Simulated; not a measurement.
# Ba3CTa2O9, PBE: a self-consistent calculation at fixed positions

Program: an electronic-structure code (development build), plane waves with its own PAW datasets. The cell is a known structure type with other elements put in, at an estimated volume. It was generated, and needn't be a real material.

## Input

Lengths are in Å, energies in eV and positions fractional. Keys for the starting density, mixing and convergence are left out.

```yaml
crystal:
  lattice:
    - [5.772854, 0.0, 0.0]
    - [-2.886422, 4.999439, 0.0]
    - [0.0, 0.0, 7.096588]
  atoms:
    - { symbol: Ba, position: [0.33333, 0.66667, 0.6635] }
    - { symbol: Ba, position: [0.66667, 0.33333, 0.3365] }
    - { symbol: Ba, position: [0.0, 0.0, 0.0] }
    - { symbol: C, position: [0.0, 0.0, 0.5] }
    - { symbol: Ta, position: [0.33333, 0.66667, 0.1774] }
    - { symbol: Ta, position: [0.66667, 0.33333, 0.8226] }
    - { symbol: O, position: [0.5, 0.0, 0.0] }
    - { symbol: O, position: [0.0, 0.5, 0.0] }
    - { symbol: O, position: [0.5, 0.5, 0.0] }
    - { symbol: O, position: [0.16954, 0.3391, 0.3257] }
    - { symbol: O, position: [0.6609, 0.83044, 0.3257] }
    - { symbol: O, position: [0.16956, 0.83046, 0.3257] }
    - { symbol: O, position: [0.3391, 0.16954, 0.6743] }
    - { symbol: O, position: [0.83044, 0.6609, 0.6743] }
    - { symbol: O, position: [0.83046, 0.16956, 0.6743] }
kpoints:
  mp_grid: { grid: [4, 4, 3], shift: [0.0, 0.0, 0.5] }
magnetization:
  spin_polarized: false
scf:
  occupations: { method: gaussian, width: 0.0311 }
  lower_state_search: "off"
hamiltonian:
  pseudopotentials: { kind: paw }
  xc: pbe
basis:
  ecutwfc: 420
```

## Result

- Free energy: -43082.4615 eV per cell, -2872.1641 eV per atom (its zero depends on the PAW datasets)
- Energy extrapolated to zero smearing: -43082.4615 eV per cell
- Valence electrons: 114
- k-points at the start of the run: 9
- Spin: not polarised

Electrons near each atom are the smooth valence density's integral over a sphere (radii in Å: Ba 1.40, C 1.06, Ta 1.40, O 0.95). The spheres may overlap, only waves up to 11 Å⁻¹ are summed, and the values aren't ionic charges.

| Atom | Electrons |
|---|---|
| Ba 1 | 7.40 |
| Ba 2 | 7.40 |
| Ba 3 | 7.41 |
| C 4 | 2.87 |
| Ta 5 | 11.85 |
| Ta 6 | 11.85 |
| O 7 | 5.74 |
| O 8 | 5.74 |
| O 9 | 5.74 |
| O 10 | 5.67 |
| O 11 | 5.67 |
| O 12 | 5.67 |
| O 13 | 5.67 |
| O 14 | 5.67 |
| O 15 | 5.67 |

Long-wave Fourier components of the smooth valence density, as its integral over the cell times exp(-iG·r), in electrons:

| h k l | d, Å | Re | Im |
|---|---|---|---|
| 0 0 1 | 7.097 | 7.46 | 0.00 |
| 0 1 0 | 4.999 | -7.26 | 0.00 |
| 1 0 0 | 4.999 | -7.26 | 0.00 |
| 1 -1 0 | 4.999 | -7.26 | 0.00 |
| 0 1 1 | 4.087 | 8.07 | 0.00 |
| 0 1 -1 | 4.087 | -19.2 | 0.00 |
| 1 0 1 | 4.087 | -19.2 | 0.00 |
| 1 0 -1 | 4.087 | 8.07 | 0.00 |
| 1 -1 1 | 4.087 | 8.07 | 0.00 |
| 1 -1 -1 | 4.087 | -19.2 | 0.00 |
| 0 0 2 | 3.548 | -9.03 | 0.00 |
| 0 1 2 | 2.894 | 10.6 | 0.00 |
| 0 1 -2 | 2.894 | -3.08 | 0.00 |
| 1 0 2 | 2.894 | -3.08 | 0.00 |

This state isn't known to be the ground state.
